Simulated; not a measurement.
# EuF2, PBE +U with spin-orbit coupling: a self-consistent calculation at fixed positions

Program: an electronic-structure code (development build), plane waves with its own PAW datasets. The cell is a known structure type with other elements put in, at an estimated volume. It was generated, and needn't be a real material.

## Input

Lengths are in Å, energies in eV and positions fractional. Keys for the starting density, mixing and convergence are left out.

```yaml
crystal:
  lattice:
    - [0.0, 2.95544726, 2.95544726]
    - [2.95544726, 0.0, 2.95544726]
    - [2.95544726, 2.95544726, 0.0]
  atoms:
    - { symbol: Eu, position: [0.0, 0.0, 0.0] }
    - { symbol: F, position: [0.25, 0.25, 0.25] }
    - { symbol: F, position: [0.75, 0.75, 0.75] }
kpoints:
  mp_grid: { grid: [5, 5, 5], shift: [0.0, 0.0, 0.0] }
magnetization:
  noncollinear: true
  spin_orbit: true
scf:
  occupations: { method: fermi_dirac, width: 0.0659 }
hamiltonian:
  pseudopotentials: { kind: paw_fr }
  xc: pbe
  hubbard:
    projectors: all-electron-ortho-atomic
    sites: [{ species: Eu, l: f, u_eff: 4.71 }]
basis:
  ecutwfc: 420
```

## Result

- Free energy: -10390.7021 eV per cell, -3463.5674 eV per atom (its zero depends on the PAW datasets)
- Energy extrapolated to zero smearing: -10390.6567 eV per cell
- Valence electrons: 31
- k-points at the start of the run: 10
- Spin: spinor wavefunctions, with every site's spin moment under 0.01 μB

Electrons near each atom are the smooth valence density's integral over a sphere (radii in Å: Eu 1.40, F 0.96). The spheres may overlap, only waves up to 11 Å⁻¹ are summed, and the values aren't ionic charges.

| Atom | Electrons |
|---|---|
| Eu 1 | 14.67 |
| F 2 | 6.70 |
| F 3 | 6.70 |

Eigenvalues of the Hubbard occupation matrices (spin and orbital together):

- Eu 1 4f: 0.00 0.00 0.00 0.00 0.01 0.01 0.36 0.36 1.00 1.00 1.00 1.00 1.00 1.00

Long-wave Fourier components of the smooth valence density, as its integral over the cell times exp(-iG·r), in electrons:

| h k l | d, Å | Re | Im |
|---|---|---|---|
| 0 0 1 | 3.413 | 10.7 | 0.00 |
| 0 1 0 | 3.413 | 10.7 | 0.00 |
| 1 0 0 | 3.413 | 10.7 | 0.00 |
| 1 1 1 | 3.413 | 10.7 | 0.00 |
| 0 1 1 | 2.955 | -1.34 | 0.00 |
| 1 0 1 | 2.955 | -1.34 | 0.00 |
| 1 1 0 | 2.955 | -1.34 | 0.00 |
| 0 1 -1 | 2.090 | 14.8 | 0.00 |
| 1 0 -1 | 2.090 | 14.8 | 0.00 |
| 1 1 2 | 2.090 | 14.8 | 0.00 |
| 1 2 1 | 2.090 | 14.8 | 0.00 |
| 1 -1 0 | 2.090 | 14.8 | 0.00 |
| 2 1 1 | 2.090 | 14.8 | 0.00 |
| 1 1 -1 | 1.782 | 4.90 | 0.00 |

A later search on this cell and these settings reached a state 2461 meV per atom lower, so the state above isn't the ground state.
